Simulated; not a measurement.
# YRh, HSE06: a self-consistent calculation at fixed positions

Program: an electronic-structure code (development build), plane waves with its own PAW datasets. The cell is a known structure type with other elements put in, at an estimated volume. It was generated, and needn't be a real material.

## Input

Lengths are in Å, energies in eV and positions fractional. Keys for the starting density, mixing and convergence are left out.

```yaml
crystal:
  lattice:
    - [0.0, 2.729728, 2.729728]
    - [2.729728, 0.0, 2.729728]
    - [2.729728, 2.729728, 0.0]
  atoms:
    - { symbol: "Y", position: [0.5, 0.5, 0.5] }
    - { symbol: Rh, position: [0.0, 0.0, 0.0] }
kpoints:
  mp_grid: { grid: [3, 3, 3], shift: [0, 0, 0] }
magnetization:
  spin_polarized: false
scf:
  occupations: { method: fermi_dirac }
hamiltonian:
  pseudopotentials: { kind: paw }
  xc: hse06
basis:
  ecutwfc: 420
```

## Result

The hybrid ran on the mesh above. Its free energy and density were then corrected to a 6×6×6 mesh, by adding the change that a PBE run showed between the two meshes.

- Free energy: -10257.0989 eV per cell, -5128.5494 eV per atom (its zero depends on the PAW datasets)
- Valence electrons: 28
- k-points at the start of the run: 4
- Spin: not polarised

Electrons near each atom are the smooth valence density's integral over a sphere (radii in Å: Y 1.40, Rh 1.40). The spheres may overlap, only waves up to 11 Å⁻¹ are summed, and the values aren't ionic charges.

| Atom | Electrons |
|---|---|
| Y 1 | 9.07 |
| Rh 2 | 16.53 |

Long-wave Fourier components of the smooth valence density, as its integral over the cell times exp(-iG·r), in electrons:

| h k l | d, Å | Re | Im |
|---|---|---|---|
| 0 0 1 | 3.152 | 5.73 | 0.00 |
| 0 1 0 | 3.152 | 5.73 | 0.00 |
| 1 0 0 | 3.152 | 5.73 | 0.00 |
| 1 1 1 | 3.152 | 5.73 | 0.00 |
| 0 1 1 | 2.730 | 14.6 | 0.00 |
| 1 0 1 | 2.730 | 14.6 | 0.00 |
| 1 1 0 | 2.730 | 14.6 | 0.00 |
| 0 1 -1 | 1.930 | 8.97 | 0.00 |
| 1 0 -1 | 1.930 | 8.97 | 0.00 |
| 1 1 2 | 1.930 | 8.97 | 0.00 |
| 1 2 1 | 1.930 | 8.97 | 0.00 |
| 1 -1 0 | 1.930 | 8.97 | 0.00 |
| 2 1 1 | 1.930 | 8.97 | 0.00 |
| 0 1 2 | 1.646 | 2.93 | 0.00 |

This state isn't known to be the ground state.
